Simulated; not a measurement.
# Ni2PrSi2, r2SCAN: a self-consistent calculation at fixed positions

Program: an electronic-structure code (development build), plane waves with its own PAW datasets. The cell is a known structure type with other elements put in, at an estimated volume. It was generated, and needn't be a real material.

## Input

Lengths are in Å, energies in eV and positions fractional. Keys for the starting density, mixing and convergence are left out.

```yaml
crystal:
  lattice:
    - [0.0, 3.968523, 0.0]
    - [3.968523, 0.0, 0.0]
    - [1.984262, 1.984262, -4.782682]
  atoms:
    - { symbol: Ni, position: [0.75, 0.25, 0.5] }
    - { symbol: Ni, position: [0.25, 0.75, 0.5] }
    - { symbol: Pr, position: [0.0, 0.0, 0.0] }
    - { symbol: Si, position: [0.372, 0.372, 0.256] }
    - { symbol: Si, position: [0.628, 0.628, 0.744] }
kpoints:
  mp_grid: { grid: [5, 5, 4], shift: [0.5, 0.5, 0.5] }
magnetization:
  spin_polarized: false
scf:
  occupations: { method: gaussian, width: 0.0614 }
  lower_state_search: standard
hamiltonian:
  pseudopotentials: { kind: paw }
  xc: r2scan
basis:
  ecutwfc: 500
```

## Result

- Free energy: -19920.2183 eV per cell, -3984.0437 eV per atom (its zero depends on the PAW datasets)
- Energy extrapolated to zero smearing: -19920.2101 eV per cell
- Valence electrons: 57
- k-points at the start of the run: 30
- Spin: not polarised

Electrons near each atom are the smooth valence density's integral over a sphere (radii in Å: Ni 1.38, Pr 1.40, Si 1.40). The spheres may overlap, only waves up to 11 Å⁻¹ are summed, and the values aren't ionic charges.

| Atom | Electrons |
|---|---|
| Ni 1 | 18.06 |
| Ni 2 | 18.06 |
| Pr 3 | 10.48 |
| Si 4 | 3.79 |
| Si 5 | 3.79 |

Long-wave Fourier components of the smooth valence density, as its integral over the cell times exp(-iG·r), in electrons:

| h k l | d, Å | Re | Im |
|---|---|---|---|
| 0 0 1 | 4.783 | -23.2 | 0.00 |
| 0 1 1 | 3.666 | 4.73 | 0.00 |
| 1 0 1 | 3.666 | 4.73 | 0.00 |
| 0 1 0 | 3.666 | 4.73 | 0.00 |
| 1 0 0 | 3.666 | 4.73 | 0.00 |
| 1 1 1 | 2.806 | -19.7 | 0.00 |
| 1 -1 0 | 2.806 | -19.7 | 0.00 |
| 0 1 2 | 2.486 | 4.78 | 0.00 |
| 0 1 -1 | 2.486 | 4.78 | 0.00 |
| 1 0 2 | 2.486 | 4.78 | 0.00 |
| 1 0 -1 | 2.486 | 4.78 | 0.00 |
| 1 1 0 | 2.420 | 27.9 | 0.00 |
| 1 1 2 | 2.420 | 27.9 | 0.00 |
| 1 -1 1 | 2.420 | 27.9 | 0.00 |

This state isn't known to be the ground state.
